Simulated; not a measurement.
# FeSnAg2S4, r2SCAN +U: a self-consistent calculation at fixed positions

Program: an electronic-structure code (development build), plane waves with its own PAW datasets. The cell is strained, with displaced atoms. It was generated, and needn't be a real material.

## Input

Lengths are in Å, energies in eV and positions fractional. Keys for the starting density, mixing and convergence are left out.

```yaml
crystal:
  lattice:
    - [0.019988, 5.523804, -0.01999]
    - [5.593539, 0.019988, 0.089343]
    - [2.721468, 2.790981, -5.332272]
  atoms:
    - { symbol: Fe, position: [0.976483, 0.985916, 0.010488] }
    - { symbol: Sn, position: [0.489618, 0.493104, 0.001763] }
    - { symbol: Ag, position: [0.260792, 0.747092, 0.490886] }
    - { symbol: Ag, position: [0.741595, 0.254037, 0.508326] }
    - { symbol: S, position: [0.372278, 0.374742, 0.742997] }
    - { symbol: S, position: [0.63582, 0.102023, 0.257945] }
    - { symbol: S, position: [0.895787, 0.88957, 0.732466] }
    - { symbol: S, position: [0.115789, 0.646954, 0.256846] }
kpoints:
  mp_grid: { grid: [4, 4, 4], shift: [0.5, 0.5, 0.5] }
magnetization:
  spin_polarized: true
scf:
  occupations: { method: fermi_dirac }
hamiltonian:
  pseudopotentials: { kind: paw }
  xc: r2scan
  hubbard:
    projectors: all-electron-ortho-atomic
    sites: [{ species: Fe, l: d, u: 3.2, j: 0.77 }]
basis:
  ecutwfc: 500
```

## Result

- Free energy: -29356.7143 eV per cell, -3669.5893 eV per atom (its zero depends on the PAW datasets)
- Energy extrapolated to zero smearing: -29356.7107 eV per cell
- Valence electrons: 92
- k-points at the start of the run: 32
- Spin: collinear
- Total spin moment of the cell: about 4.0 μB

Electrons near each atom are the smooth valence density's integral over a sphere (radii in Å: Fe 1.40, Sn 1.40, Ag 1.40, S 1.32). The spheres may overlap, only waves up to 11 Å⁻¹ are summed, and the values aren't ionic charges. The spin moments are the program's own, from other spheres that don't overlap.

| Atom | Electrons | Spin moment, μB |
|---|---|---|
| Fe 1 | 15.44 | 3.28 |
| Sn 2 | 12.25 | 0.00 |
| Ag 3 | 18.50 | 0.04 |
| Ag 4 | 18.39 | 0.03 |
| S 5 | 5.61 | 0.04 |
| S 6 | 5.59 | 0.04 |
| S 7 | 5.53 | 0.05 |
| S 8 | 5.59 | 0.04 |

Eigenvalues of the Hubbard occupation matrices (spin up; spin down):

- Fe 1 3d: 0.98 0.98 0.99 0.99 1.00; 0.07 0.09 0.12 0.22 0.94

Long-wave Fourier components of the smooth valence density, as its integral over the cell times exp(-iG·r), in electrons:

| h k l | d, Å | Re | Im |
|---|---|---|---|
| 0 0 1 | 5.365 | -8.71 | -1.13 |
| 0 1 0 | 5.025 | 3.25 | 1.34 |
| 1 0 1 | 4.926 | 3.63 | 0.34 |
| 1 0 0 | 4.896 | 1.62 | 1.26 |
| 0 1 1 | 4.895 | 6.22 | -0.85 |
| 1 1 1 | 3.944 | -7.33 | 3.22 |
| 1 -1 0 | 3.915 | -6.85 | 1.07 |
| 1 -1 1 | 3.205 | 46.6 | 11.6 |
| 1 1 0 | 3.204 | 46.9 | 15.1 |
| 1 1 2 | 3.152 | 45.7 | -9.66 |
| 1 -1 -1 | 3.122 | 45.3 | -9.59 |
| 0 1 -1 | 3.058 | 1.37 | 1.59 |
| 1 0 2 | 3.012 | 4.20 | -0.38 |
| 1 0 -1 | 2.992 | 5.26 | 1.63 |

This state isn't known to be the ground state.
